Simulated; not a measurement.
# Mn3Sn8Pb2, PBE +U: a self-consistent calculation at fixed positions

Program: an electronic-structure code (development build), plane waves with its own PAW datasets. The cell is a known structure type with other elements put in, at an estimated volume. It was generated, and needn't be a real material.

## Input

Lengths are in Å, energies in eV and positions fractional. Keys for the starting density, mixing and convergence are left out.

```yaml
crystal:
  lattice:
    - [0.0, 7.45553, 0.0]
    - [6.935645, -3.727765, 0.0]
    - [2.11439, 0.0, -5.96753]
  atoms:
    - { symbol: Mn, position: [0.261, 0.0, 0.0] }
    - { symbol: Mn, position: [0.739, 0.0, 0.0] }
    - { symbol: Sn, position: [0.082, 0.164, 0.101] }
    - { symbol: Sn, position: [0.918, 0.836, 0.899] }
    - { symbol: Mn, position: [0.0, 0.0, 0.5] }
    - { symbol: Sn, position: [0.324, 0.182, 0.61] }
    - { symbol: Sn, position: [0.142, 0.818, 0.39] }
    - { symbol: Sn, position: [0.676, 0.818, 0.39] }
    - { symbol: Sn, position: [0.858, 0.182, 0.61] }
    - { symbol: Pb, position: [0.7202, 0.4404, 0.343] }
    - { symbol: Pb, position: [0.2798, 0.5596, 0.657] }
    - { symbol: Sn, position: [0.601, 0.202, 0.066] }
    - { symbol: Sn, position: [0.399, 0.798, 0.934] }
kpoints:
  mp_grid: { grid: [3, 3, 3], shift: [0.0, 0.5, 0.5] }
magnetization:
  spin_polarized: false
scf:
  occupations: { method: fermi_dirac, width: 0.0274 }
  lower_state_search: "off"
hamiltonian:
  pseudopotentials: { kind: paw }
  xc: pbe
  hubbard:
    projectors: all-electron-ortho-atomic
    sites: [{ species: Mn, l: d, u_eff: 1.93 }]
basis:
  ecutwfc: 420
```

## Result

- Free energy: -83686.3350 eV per cell, -6437.4104 eV per atom (its zero depends on the PAW datasets)
- Energy extrapolated to zero smearing: -83686.3167 eV per cell
- Valence electrons: 185
- k-points at the start of the run: 10
- Spin: not polarised

Electrons near each atom are the smooth valence density's integral over a sphere (radii in Å: Mn 1.40, Sn 1.40, Pb 1.40). The spheres may overlap, only waves up to 11 Å⁻¹ are summed, and the values aren't ionic charges.

| Atom | Electrons |
|---|---|
| Mn 1 | 15.43 |
| Mn 2 | 15.43 |
| Sn 3 | 12.53 |
| Sn 4 | 12.53 |
| Mn 5 | 15.48 |
| Sn 6 | 12.49 |
| Sn 7 | 12.49 |
| Sn 8 | 12.49 |
| Sn 9 | 12.49 |
| Pb 10 | 12.19 |
| Pb 11 | 12.19 |
| Sn 12 | 12.45 |
| Sn 13 | 12.45 |

Eigenvalues of the Hubbard occupation matrices (for one spin):

- Mn 1 3d: 0.51 0.65 0.65 0.70 0.72
- Mn 2 3d: 0.51 0.65 0.65 0.70 0.72
- Mn 5 3d: 0.49 0.66 0.66 0.69 0.72

Long-wave Fourier components of the smooth valence density, as its integral over the cell times exp(-iG·r), in electrons:

| h k l | d, Å | Re | Im |
|---|---|---|---|
| 0 1 0 | 6.537 | 59.2 | 0.00 |
| 1 0 0 | 6.477 | 13.4 | 0.00 |
| 1 -1 0 | 6.477 | 13.4 | 0.00 |
| 0 0 1 | 5.968 | 5.05 | 0.00 |
| 0 1 1 | 5.395 | 25.3 | 0.00 |
| 1 0 1 | 4.802 | 1.46 | 0.00 |
| 1 -1 -1 | 4.802 | 1.46 | 0.00 |
| 1 0 -1 | 4.066 | -31.9 | 0.00 |
| 1 -1 1 | 4.066 | -31.9 | 0.00 |
| 0 1 -1 | 3.818 | 23.0 | 0.00 |
| 1 1 0 | 3.763 | 26.2 | 0.00 |
| 1 -2 0 | 3.763 | 26.2 | 0.00 |
| 2 -1 0 | 3.728 | 7.27 | 0.00 |
| 1 1 1 | 3.700 | -26.5 | 0.00 |

This state isn't known to be the ground state.
